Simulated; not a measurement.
# MnKCs2F6, PBE +U: a self-consistent calculation at fixed positions

Program: an electronic-structure code (development build), plane waves with its own PAW datasets. The cell is a slab in vacuum. It was generated, and needn't be a real material.

## Input

Lengths are in Å, energies in eV and positions fractional. Keys for the starting density, mixing and convergence are left out.

```yaml
crystal:
  lattice:
    - [6.233246, 0.0, 0.0]
    - [-3.479129, 5.47784, 0.0]
    - [0.0, 0.0, 15.799281]
  atoms:
    - { symbol: Mn, position: [0.239436, 0.820291, 0.195608] }
    - { symbol: K, position: [0.568639, 0.461457, 0.042036] }
    - { symbol: Cs, position: [0.52907, 0.437398, 0.28629] }
    - { symbol: Cs, position: [0.841795, 0.107289, 0.116419] }
    - { symbol: F, position: [0.493303, 0.935497, 0.26694] }
    - { symbol: F, position: [0.954863, 0.63932, 0.147333] }
    - { symbol: F, position: [0.367518, 0.066911, 0.132384] }
    - { symbol: F, position: [0.089738, 0.463301, 0.275959] }
    - { symbol: F, position: [0.060242, 0.949135, 0.261499] }
    - { symbol: F, position: [0.313443, 0.617044, 0.132982] }
kpoints:
  mp_grid: { grid: [4, 4, 1], shift: [0.0, 0.5, 0.0] }
magnetization:
  spin_polarized: false
scf:
  occupations: { method: fermi_dirac }
hamiltonian:
  pseudopotentials: { kind: paw }
  xc: pbe
  hubbard:
    projectors: all-electron-ortho-atomic
    sites: [{ species: Mn, l: d, u_eff: 3.28 }]
basis:
  ecutwfc: 420
```

## Result

- Free energy: -21630.6766 eV per cell, -2163.0677 eV per atom (its zero depends on the PAW datasets)
- Energy extrapolated to zero smearing: -21630.6452 eV per cell
- Valence electrons: 84
- k-points at the start of the run: 8
- Spin: not polarised

Electrons near each atom are the smooth valence density's integral over a sphere (radii in Å: Mn 1.40, K 1.40, Cs 1.40, F 0.96). The spheres may overlap, only waves up to 11 Å⁻¹ are summed, and the values aren't ionic charges.

| Atom | Electrons |
|---|---|
| Mn 1 | 16.71 |
| K 2 | 7.82 |
| Cs 3 | 6.69 |
| Cs 4 | 6.68 |
| F 5 | 6.73 |
| F 6 | 6.80 |
| F 7 | 6.82 |
| F 8 | 6.64 |
| F 9 | 6.67 |
| F 10 | 6.72 |

Eigenvalues of the Hubbard occupation matrices (for one spin):

- Mn 1 3d: 0.16 0.21 0.27 0.96 0.99

Long-wave Fourier components of the smooth valence density, as its integral over the cell times exp(-iG·r), in electrons:

| h k l | d, Å | Re | Im |
|---|---|---|---|
| 0 0 1 | 15.799 | 28.7 | -67.2 |
| 0 0 2 | 7.900 | -33.4 | -32.5 |
| 1 -1 0 | 5.569 | -13.9 | -11.1 |
| 0 1 0 | 5.478 | 0.47 | 13.8 |
| 0 0 3 | 5.266 | -15.7 | 9.63 |
| 1 0 0 | 5.262 | -3.51 | -19.2 |
| 1 -1 1 | 5.252 | -11.6 | 9.97 |
| 1 -1 -1 | 5.252 | 4.80 | -20.9 |
| 0 1 1 | 5.176 | 12.3 | -0.31 |
| 0 1 -1 | 5.176 | -16.0 | 8.42 |
| 1 0 1 | 4.992 | -23.4 | -4.31 |
| 1 0 -1 | 4.992 | 15.9 | -2.74 |
| 1 -1 2 | 4.552 | 8.62 | 14.5 |
| 1 -1 -2 | 4.552 | 21.2 | -7.75 |

This state isn't known to be the ground state.
